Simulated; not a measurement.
# Ir2Cu2Se10K2, a composed functional: a self-consistent calculation at fixed positions

Program: an electronic-structure code (development build), plane waves with its own PAW datasets. The cell is a known structure type with other elements put in, then strained and with its atoms displaced. It was generated, and needn't be a real material.

## Input

Lengths are in Å, energies in eV and positions fractional. Keys for the starting density, mixing and convergence are left out.

```yaml
crystal:
  lattice:
    - [6.276904, 0.061284, -0.056883]
    - [0.072483, 7.156862, -0.142219]
    - [-2.026178, -0.188416, 8.376467]
  atoms:
    - { symbol: Ir, position: [0.477828, 0.004925, 0.543721] }
    - { symbol: Ir, position: [0.509676, 0.510392, 0.480734] }
    - { symbol: Cu, position: [0.112923, 0.235481, 0.614898] }
    - { symbol: Cu, position: [0.878455, 0.749138, 0.401716] }
    - { symbol: Se, position: [0.763926, 0.242983, 0.62084] }
    - { symbol: Se, position: [0.282432, 0.737531, 0.342144] }
    - { symbol: Se, position: [0.706376, 0.261821, 0.906407] }
    - { symbol: Se, position: [0.260215, 0.730977, 0.119033] }
    - { symbol: Se, position: [0.059479, 0.719525, 0.696224] }
    - { symbol: Se, position: [0.939596, 0.249275, 0.326342] }
    - { symbol: Se, position: [0.288004, 0.983897, 0.703267] }
    - { symbol: Se, position: [0.65867, 0.492325, 0.290043] }
    - { symbol: Se, position: [0.705042, 0.992179, 0.290019] }
    - { symbol: Se, position: [0.318705, 0.522977, 0.697125] }
    - { symbol: K, position: [0.268798, 0.298519, 0.053439] }
    - { symbol: K, position: [0.72311, 0.738051, 0.943466] }
kpoints:
  mp_grid: { grid: [3, 3, 2], shift: [0.5, 0.5, 0.5] }
magnetization:
  spin_polarized: false
scf:
  occupations: { method: gaussian, width: 0.0105 }
  lower_state_search: "off"
hamiltonian:
  pseudopotentials: { kind: paw }
  xc: { exchange: { rpbe: 0.29, rpw86: 0.71 }, correlation: vwn5 }
basis:
  ecutwfc: 420
```

## Result

- Free energy: -95999.3801 eV per cell, -5999.9613 eV per atom (its zero depends on the PAW datasets)
- Energy extrapolated to zero smearing: -95999.3800 eV per cell
- Valence electrons: 250
- k-points at the start of the run: 9
- Spin: not polarised

Electrons near each atom are the smooth valence density's integral over a sphere (radii in Å: Ir 1.40, Cu 1.40, Se 1.40, K 1.40). The spheres may overlap, only waves up to 11 Å⁻¹ are summed, and the values aren't ionic charges.

| Atom | Electrons |
|---|---|
| Ir 1 | 16.29 |
| Ir 2 | 16.49 |
| Cu 3 | 19.03 |
| Cu 4 | 18.79 |
| Se 5 | 15.26 |
| Se 6 | 16.01 |
| Se 7 | 14.95 |
| Se 8 | 15.78 |
| Se 9 | 15.37 |
| Se 10 | 15.13 |
| Se 11 | 15.95 |
| Se 12 | 15.74 |
| Se 13 | 15.24 |
| Se 14 | 15.46 |
| K 15 | 7.87 |
| K 16 | 7.84 |

Long-wave Fourier components of the smooth valence density, as its integral over the cell times exp(-iG·r), in electrons:

| h k l | d, Å | Re | Im |
|---|---|---|---|
| 0 0 1 | 8.353 | -68.3 | 0.26 |
| 0 1 0 | 7.152 | -7.40 | 4.09 |
| 1 0 0 | 6.087 | -6.50 | -1.69 |
| 1 0 -1 | 5.613 | -33.0 | -4.79 |
| 0 1 -1 | 5.543 | -30.8 | -6.44 |
| 0 1 1 | 5.329 | 22.9 | 7.08 |
| 1 1 0 | 4.658 | 35.2 | -1.92 |
| 1 -1 0 | 4.613 | -23.6 | 5.29 |
| 1 1 -1 | 4.494 | 6.55 | 18.7 |
| 1 0 1 | 4.433 | 26.7 | 3.10 |
| 1 -1 -1 | 4.340 | -21.3 | 3.61 |
| 0 0 2 | 4.176 | -18.5 | -6.28 |
| 1 0 -2 | 3.917 | 42.3 | 12.6 |
| 1 -1 1 | 3.792 | 6.59 | -9.09 |

This state isn't known to be the ground state.
